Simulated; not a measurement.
# MgCl2O2H4, BLYP: a self-consistent calculation at fixed positions

Program: an electronic-structure code (development build), plane waves with its own PAW datasets. The cell is strained, with displaced atoms. It was generated, and needn't be a real material.

## Input

Lengths are in Å, energies in eV and positions fractional. Keys for the starting density, mixing and convergence are left out.

```yaml
crystal:
  lattice:
    - [3.776334, 4.441118, 0.028737]
    - [3.643908, -4.326674, 0.065321]
    - [0.524802, 0.024224, -3.672635]
  atoms:
    - { symbol: Mg, position: [0.001746, 0.998932, 0.999353] }
    - { symbol: Cl, position: [0.243142, 0.239301, 0.433856] }
    - { symbol: Cl, position: [0.757059, 0.75372, 0.578742] }
    - { symbol: O, position: [0.235505, 0.763699, 0.006455] }
    - { symbol: O, position: [0.763301, 0.23728, 0.994344] }
    - { symbol: H, position: [0.387916, 0.771464, 0.856515] }
    - { symbol: H, position: [0.232105, 0.611947, 0.147292] }
    - { symbol: H, position: [0.605542, 0.229671, 0.142923] }
    - { symbol: H, position: [0.770891, 0.390756, 0.849393] }
kpoints:
  mp_grid: { grid: [3, 3, 5], shift: [0.0, 0.5, 0.0] }
magnetization:
  spin_polarized: false
scf:
  occupations: { method: fermi_dirac }
  lower_state_search: "off"
hamiltonian:
  pseudopotentials: { kind: paw }
  xc: blyp
basis:
  ecutwfc: 420
```

## Result

- Free energy: -5305.2587 eV per cell, -589.4732 eV per atom (its zero depends on the PAW datasets)
- Energy extrapolated to zero smearing: -5305.2587 eV per cell
- Valence electrons: 40
- k-points at the start of the run: 23
- Spin: not polarised

Electrons near each atom are the smooth valence density's integral over a sphere (radii in Å: Mg 1.40, Cl 1.28, O 0.95, H 0.66). The spheres may overlap, only waves up to 11 Å⁻¹ are summed, and the values aren't ionic charges.

| Atom | Electrons |
|---|---|
| Mg 1 | 9.08 |
| Cl 2 | 6.26 |
| Cl 3 | 6.25 |
| O 4 | 6.01 |
| O 5 | 5.97 |
| H 6 | 0.97 |
| H 7 | 1.05 |
| H 8 | 0.91 |
| H 9 | 1.02 |

Long-wave Fourier components of the smooth valence density, as its integral over the cell times exp(-iG·r), in electrons:

| h k l | d, Å | Re | Im |
|---|---|---|---|
| 1 0 0 | 5.717 | 9.17 | -0.10 |
| 0 1 0 | 5.556 | 9.10 | 0.07 |
| 1 -1 0 | 4.382 | 5.86 | -0.47 |
| 0 0 1 | 3.679 | 10.9 | 0.34 |
| 1 1 0 | 3.678 | 9.95 | -0.22 |
| 1 0 1 | 3.254 | 3.19 | 0.10 |
| 0 1 1 | 3.205 | 3.96 | 0.15 |
| 1 0 -1 | 2.955 | 10.8 | -0.03 |
| 0 1 -1 | 2.946 | 10.0 | 0.21 |
| 2 0 0 | 2.859 | -9.09 | -0.19 |
| 1 -1 1 | 2.830 | -8.43 | 0.21 |
| 1 -1 -1 | 2.805 | -8.23 | -0.32 |
| 1 1 1 | 2.787 | 22.5 | -0.10 |
| 0 2 0 | 2.778 | -8.67 | -0.13 |

This state isn't known to be the ground state.
